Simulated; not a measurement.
# Pt3La3In3, r2SCAN: a self-consistent calculation at fixed positions

Program: an electronic-structure code (development build), plane waves with its own PAW datasets. The cell is a known structure type with other elements put in, then strained and with its atoms displaced. It was generated, and needn't be a real material.

## Input

Lengths are in Å, energies in eV and positions fractional. Keys for the starting density, mixing and convergence are left out.

```yaml
crystal:
  lattice:
    - [7.736568, -0.064406, -0.187128]
    - [-3.924062, 6.692105, 0.066808]
    - [-0.0937, -0.01547, 3.855881]
  atoms:
    - { symbol: Pt, position: [0.345568, 0.682698, 0.987439] }
    - { symbol: Pt, position: [0.666184, 0.317371, 0.016699] }
    - { symbol: La, position: [0.589355, 0.020413, 0.518756] }
    - { symbol: La, position: [0.404046, 0.422453, 0.478543] }
    - { symbol: La, position: [0.008923, 0.581385, 0.512274] }
    - { symbol: Pt, position: [0.000746, 0.001676, 0.479212] }
    - { symbol: In, position: [0.239777, 0.000303, 0.994454] }
    - { symbol: In, position: [0.733949, 0.750428, 0.022978] }
    - { symbol: In, position: [0.990088, 0.239131, 0.983744] }
kpoints:
  mp_grid: { grid: [3, 3, 5], shift: [0.0, 0.0, 0.5] }
magnetization:
  spin_polarized: false
scf:
  occupations: { method: fermi_dirac, width: 0.0352 }
  lower_state_search: "off"
hamiltonian:
  pseudopotentials: { kind: paw }
  xc: r2scan
basis:
  ecutwfc: 500
```

## Result

- Free energy: -73248.7069 eV per cell, -8138.7452 eV per atom (its zero depends on the PAW datasets)
- Energy extrapolated to zero smearing: -73248.6973 eV per cell
- Valence electrons: 126
- k-points at the start of the run: 23
- Spin: not polarised

Electrons near each atom are the smooth valence density's integral over a sphere (radii in Å: Pt 1.40, La 1.40, In 1.40). The spheres may overlap, only waves up to 11 Å⁻¹ are summed, and the values aren't ionic charges.

| Atom | Electrons |
|---|---|
| Pt 1 | 17.18 |
| Pt 2 | 17.16 |
| La 3 | 8.39 |
| La 4 | 8.30 |
| La 5 | 8.30 |
| Pt 6 | 17.21 |
| In 7 | 11.68 |
| In 8 | 11.66 |
| In 9 | 11.71 |

Long-wave Fourier components of the smooth valence density, as its integral over the cell times exp(-iG·r), in electrons:

| h k l | d, Å | Re | Im |
|---|---|---|---|
| 1 -1 0 | 6.735 | 3.45 | 2.80 |
| 0 1 0 | 6.659 | 8.52 | -1.09 |
| 1 0 0 | 6.636 | 4.04 | 0.46 |
| 1 -2 0 | 3.878 | 24.2 | -9.84 |
| 2 -1 0 | 3.865 | 21.7 | 4.17 |
| 0 0 1 | 3.852 | 23.5 | -1.79 |
| 1 1 0 | 3.822 | 25.3 | -8.51 |
| 1 0 -1 | 3.400 | -16.5 | 1.41 |
| 1 -1 -1 | 3.400 | -10.4 | 4.85 |
| 2 -2 0 | 3.367 | 4.95 | 2.74 |
| 0 1 -1 | 3.347 | -8.95 | 0.91 |
| 0 2 0 | 3.329 | -2.40 | -2.72 |
| 0 1 1 | 3.322 | -9.72 | 0.27 |
| 2 0 0 | 3.318 | 2.02 | -1.46 |

This state isn't known to be the ground state.
